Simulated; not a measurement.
# Ta2As2, PBE: a self-consistent calculation at fixed positions

Program: an electronic-structure code (development build), plane waves with its own PAW datasets. The cell is a known structure type with other elements put in, then strained and with its atoms displaced. It was generated, and needn't be a real material.

## Input

Lengths are in Å, energies in eV and positions fractional. Keys for the starting density, mixing and convergence are left out.

```yaml
crystal:
  lattice:
    - [0.009326, 3.379712, -0.003736]
    - [3.461176, 0.009326, -0.017048]
    - [1.764407, 1.700909, -5.756906]
  atoms:
    - { symbol: Ta, position: [0.961001, 0.977824, 0.017684] }
    - { symbol: Ta, position: [0.687311, 0.307802, 0.515854] }
    - { symbol: As, position: [0.517369, 0.555497, 0.958129] }
    - { symbol: As, position: [0.307741, 0.830273, 0.486861] }
kpoints:
  mp_grid: { grid: [6, 5, 3], shift: [0.0, 0.0, 0.0] }
magnetization:
  spin_polarized: false
scf:
  occupations: { method: fermi_dirac }
  lower_state_search: "off"
hamiltonian:
  pseudopotentials: { kind: paw }
  xc: pbe
basis:
  ecutwfc: 420
```

## Result

- Free energy: -29574.1765 eV per cell, -7393.5441 eV per atom (its zero depends on the PAW datasets)
- Energy extrapolated to zero smearing: -29574.1508 eV per cell
- Valence electrons: 56
- k-points at the start of the run: 46
- Spin: not polarised

Electrons near each atom are the smooth valence density's integral over a sphere (radii in Å: Ta 1.40, As 1.40). The spheres may overlap, only waves up to 11 Å⁻¹ are summed, and the values aren't ionic charges.

| Atom | Electrons |
|---|---|
| Ta 1 | 11.53 |
| Ta 2 | 11.74 |
| As 3 | 14.78 |
| As 4 | 14.99 |

Long-wave Fourier components of the smooth valence density, as its integral over the cell times exp(-iG·r), in electrons:

| h k l | d, Å | Re | Im |
|---|---|---|---|
| 0 0 1 | 5.746 | -0.42 | 2.21 |
| 0 1 1 | 3.323 | -4.39 | -1.95 |
| 0 1 0 | 3.305 | -0.26 | 7.17 |
| 1 0 1 | 3.244 | 1.81 | 2.66 |
| 1 0 0 | 3.240 | -10.1 | -0.35 |
| 0 0 2 | 2.873 | 30.4 | 3.91 |
| 0 1 2 | 2.581 | -3.39 | 2.01 |
| 0 1 -1 | 2.555 | -5.82 | 4.12 |
| 1 0 2 | 2.537 | -5.81 | -7.03 |
| 1 0 -1 | 2.532 | 2.99 | 8.48 |
| 1 1 1 | 2.425 | 2.14 | 6.04 |
| 1 -1 0 | 2.412 | 1.13 | -1.99 |
| 1 1 2 | 2.241 | 22.5 | -4.64 |
| 1 -1 -1 | 2.228 | 22.7 | 4.38 |

This state isn't known to be the ground state.
